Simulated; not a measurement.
# Pd2Si2Gd, PBE: a self-consistent calculation at fixed positions

Program: an electronic-structure code (development build), plane waves with its own PAW datasets. The cell is a known structure type with other elements put in, then strained and with its atoms displaced. It was generated, and needn't be a real material.

## Input

Lengths are in Å, energies in eV and positions fractional. Keys for the starting density, mixing and convergence are left out.

```yaml
crystal:
  lattice:
    - [0.046389, 3.961609, 0.000748]
    - [3.992516, 0.046389, 0.003543]
    - [2.014938, 2.003045, -4.971135]
  atoms:
    - { symbol: Pd, position: [0.723862, 0.255354, 0.509583] }
    - { symbol: Pd, position: [0.235362, 0.716967, 0.495535] }
    - { symbol: Si, position: [0.354143, 0.371099, 0.28959] }
    - { symbol: Si, position: [0.617991, 0.619663, 0.757319] }
    - { symbol: Gd, position: [0.007528, 0.009066, 0.99253] }
kpoints:
  mp_grid: { grid: [5, 5, 4], shift: [0.5, 0.5, 0.0] }
magnetization:
  spin_polarized: false
scf:
  occupations: { method: fermi_dirac }
  lower_state_search: "off"
hamiltonian:
  pseudopotentials: { kind: paw }
  xc: pbe
basis:
  ecutwfc: 420
```

## Result

- Free energy: -24545.3062 eV per cell, -4909.0612 eV per atom (its zero depends on the PAW datasets)
- Energy extrapolated to zero smearing: -24544.8754 eV per cell
- Valence electrons: 62
- k-points at the start of the run: 51
- Spin: not polarised

Electrons near each atom are the smooth valence density's integral over a sphere (radii in Å: Pd 1.40, Si 1.40, Gd 1.40). The spheres may overlap, only waves up to 11 Å⁻¹ are summed, and the values aren't ionic charges.

| Atom | Electrons |
|---|---|
| Pd 1 | 17.96 |
| Pd 2 | 17.99 |
| Si 3 | 4.46 |
| Si 4 | 3.93 |
| Gd 5 | 15.92 |

Long-wave Fourier components of the smooth valence density, as the integral over the cell of the density times exp(-iG·r), in electrons:

| h k l | d, Å | Re | Im |
|---|---|---|---|
| 0 0 1 | 4.973 | -16.5 | 1.24 |
| 0 1 0 | 3.707 | 6.57 | -1.06 |
| 0 1 1 | 3.702 | 14.6 | 0.46 |
| 1 0 0 | 3.680 | 8.95 | -0.92 |
| 1 0 1 | 3.679 | 9.76 | 0.11 |
| 1 1 1 | 2.845 | -9.83 | -5.06 |
| 1 -1 0 | 2.779 | -10.1 | -0.68 |
| 0 1 -1 | 2.553 | 11.4 | -0.62 |
| 0 1 2 | 2.548 | 5.79 | -0.18 |
| 1 0 -1 | 2.543 | 11.5 | -0.39 |
| 1 0 2 | 2.542 | 10.9 | 0.30 |
| 0 0 2 | 2.487 | 27.0 | 0.57 |
| 1 1 0 | 2.471 | 27.5 | 3.26 |
| 1 1 2 | 2.468 | 27.2 | 3.47 |

This state isn't known to be the ground state. Spin polarisation was switched off, and a magnetic state may lie much lower.
